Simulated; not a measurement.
# Pt4Si2Mg2S8, r2SCAN: a self-consistent calculation at fixed positions

Program: an electronic-structure code (development build), plane waves with its own PAW datasets. The cell is a known structure type with other elements put in, at an estimated volume. It was generated, and needn't be a real material.

## Input

Lengths are in Å, energies in eV and positions fractional. Keys for the starting density, mixing and convergence are left out.

```yaml
crystal:
  lattice:
    - [7.680728, 0.0, 0.0]
    - [0.0, 6.548372, 0.0]
    - [0.0, 0.0, 6.275184]
  atoms:
    - { symbol: Pt, position: [0.25258, 0.17753, 0.4935] }
    - { symbol: Pt, position: [0.24742, 0.82247, 0.9935] }
    - { symbol: Pt, position: [0.74742, 0.17753, 0.4935] }
    - { symbol: Pt, position: [0.75258, 0.82247, 0.9935] }
    - { symbol: Si, position: [0.0, 0.3227, 0.0001] }
    - { symbol: Si, position: [0.5, 0.6773, 0.5001] }
    - { symbol: Mg, position: [0.0, 0.6544, 0.5008] }
    - { symbol: Mg, position: [0.5, 0.3456, 0.0008] }
    - { symbol: S, position: [0.2286, 0.1643, 0.121] }
    - { symbol: S, position: [0.2714, 0.8357, 0.621] }
    - { symbol: S, position: [0.7714, 0.1643, 0.121] }
    - { symbol: S, position: [0.7286, 0.8357, 0.621] }
    - { symbol: S, position: [0.0, 0.3083, 0.6574] }
    - { symbol: S, position: [0.5, 0.6917, 0.1574] }
    - { symbol: S, position: [0.0, 0.6368, 0.1078] }
    - { symbol: S, position: [0.5, 0.3632, 0.6078] }
kpoints:
  mp_grid: { grid: [3, 3, 3], shift: [0.0, 0.0, 0.0] }
magnetization:
  spin_polarized: false
scf:
  occupations: { method: fermi_dirac }
  lower_state_search: "off"
hamiltonian:
  pseudopotentials: { kind: paw }
  xc: r2scan
basis:
  ecutwfc: 500
```

## Result

- Free energy: -62532.0028 eV per cell, -3908.2502 eV per atom (its zero depends on the PAW datasets)
- Energy extrapolated to zero smearing: -62531.8245 eV per cell
- Valence electrons: 148
- k-points at the start of the run: 8
- Spin: not polarised

Electrons near each atom are the smooth valence density's integral over a sphere (radii in Å: Pt 1.40, Si 1.40, Mg 1.40, S 1.32). The spheres may overlap, only waves up to 11 Å⁻¹ are summed, and the values aren't ionic charges.

| Atom | Electrons |
|---|---|
| Pt 1 | 17.14 |
| Pt 2 | 17.14 |
| Pt 3 | 17.14 |
| Pt 4 | 17.14 |
| Si 5 | 3.92 |
| Si 6 | 3.92 |
| Mg 7 | 8.97 |
| Mg 8 | 8.97 |
| S 9 | 5.63 |
| S 10 | 5.63 |
| S 11 | 5.63 |
| S 12 | 5.63 |
| S 13 | 5.65 |
| S 14 | 5.65 |
| S 15 | 5.63 |
| S 16 | 5.63 |

Long-wave Fourier components of the smooth valence density, as its integral over the cell times exp(-iG·r), in electrons:

| h k l | d, Å | Re | Im |
|---|---|---|---|
| 0 1 0 | 6.548 | 15.6 | 0.00 |
| 1 1 0 | 4.983 | 0.00 | 6.81 |
| 1 -1 0 | 4.983 | 0.00 | -6.81 |
| 1 0 1 | 4.859 | -7.38 | 0.32 |
| 1 0 -1 | 4.859 | -7.38 | -0.32 |
| 0 1 1 | 4.531 | -1.56 | 32.6 |
| 0 1 -1 | 4.531 | 1.56 | 32.6 |
| 1 1 1 | 3.902 | 6.15 | 0.05 |
| 1 1 -1 | 3.902 | 6.15 | -0.05 |
| 1 -1 1 | 3.902 | 6.15 | 0.05 |
| 1 -1 -1 | 3.902 | 6.15 | -0.05 |
| 2 0 0 | 3.840 | -33.1 | 0.00 |
| 2 1 0 | 3.313 | -42.3 | 0.00 |
| 2 -1 0 | 3.313 | -42.3 | 0.00 |

This state isn't known to be the ground state.
